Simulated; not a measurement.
# Si2O6Na4, PBE: a self-consistent calculation at fixed positions

Program: an electronic-structure code (development build), plane waves with its own PAW datasets. The cell is strained, with displaced atoms. It was generated, and needn't be a real material. It carries a charge of -1 e.

## Input

Lengths are in Å, energies in eV and positions fractional. Keys for the starting density, mixing and convergence are left out.

```yaml
crystal:
  lattice:
    - [-0.012105, 6.044221, 0.17693]
    - [5.347279, -3.032597, -0.156582]
    - [0.062827, -0.141367, -4.701756]
  atoms:
    - { symbol: Si, position: [0.160281, 0.009297, 0.405618] }
    - { symbol: Si, position: [0.857398, 0.02603, 0.965771] }
    - { symbol: O, position: [0.417398, 0.269936, 0.515554] }
    - { symbol: O, position: [0.588427, 0.753935, 0.995761] }
    - { symbol: O, position: [0.173508, 0.748092, 0.442102] }
    - { symbol: O, position: [0.867493, 0.271056, 0.011196] }
    - { symbol: Na, position: [0.52182, 0.357757, 0.021176] }
    - { symbol: Na, position: [0.501019, 0.685809, 0.504904] }
    - { symbol: Na, position: [0.158343, 0.664886, 0.016255] }
    - { symbol: Na, position: [0.834686, 0.31939, 0.502513] }
    - { symbol: O, position: [0.07812, 0.021632, 0.090369] }
    - { symbol: O, position: [0.927169, 0.980779, 0.637496] }
kpoints:
  mp_grid: { grid: [4, 4, 4], shift: [0.0, 0.0, 0.0] }
magnetization:
  spin_polarized: false
scf:
  occupations: { method: fermi_dirac }
  lower_state_search: "off"
hamiltonian:
  pseudopotentials: { kind: paw }
  xc: pbe
total_charge: -1
basis:
  ecutwfc: 420
```

## Result

- Free energy: -10623.3805 eV per cell, -885.2817 eV per atom (its zero depends on the PAW datasets)
- Energy extrapolated to zero smearing: -10623.3628 eV per cell
- Valence electrons: 81
- k-points at the start of the run: 36
- Spin: not polarised

Electrons near each atom are the smooth valence density's integral over a sphere (radii in Å: Si 1.40, O 0.95, Na 1.40). The spheres may overlap, only waves up to 11 Å⁻¹ are summed, and the values aren't ionic charges.

| Atom | Electrons |
|---|---|
| Si 1 | 7.04 |
| Si 2 | 8.65 |
| O 3 | 5.78 |
| O 4 | 5.80 |
| O 5 | 5.83 |
| O 6 | 5.94 |
| Na 7 | 8.48 |
| Na 8 | 8.55 |
| Na 9 | 8.64 |
| Na 10 | 8.48 |
| O 11 | 6.24 |
| O 12 | 5.91 |

Long-wave Fourier components of the smooth valence density, as the integral over the cell of the density times exp(-iG·r), in electrons:

| h k l | d, Å | Re | Im |
|---|---|---|---|
| 0 1 0 | 5.340 | -0.88 | 0.29 |
| 1 -1 0 | 5.261 | 1.06 | 2.03 |
| 1 0 0 | 5.249 | 1.89 | 0.38 |
| 0 0 1 | 4.694 | 1.57 | -2.61 |
| 1 -1 -1 | 3.620 | 5.78 | -3.73 |
| 0 1 1 | 3.572 | -0.15 | 1.18 |
| 1 0 -1 | 3.568 | 8.25 | 1.00 |
| 0 1 -1 | 3.481 | -1.71 | -1.78 |
| 1 0 1 | 3.434 | -2.78 | 0.02 |
| 1 -1 1 | 3.396 | -3.04 | 2.44 |
| 1 -2 0 | 3.070 | 25.6 | 2.21 |
| 1 1 0 | 3.063 | 25.8 | -2.47 |
| 2 -1 0 | 3.018 | -24.2 | 1.29 |
| 0 2 0 | 2.670 | -20.2 | 2.72 |

This state isn't known to be the ground state.
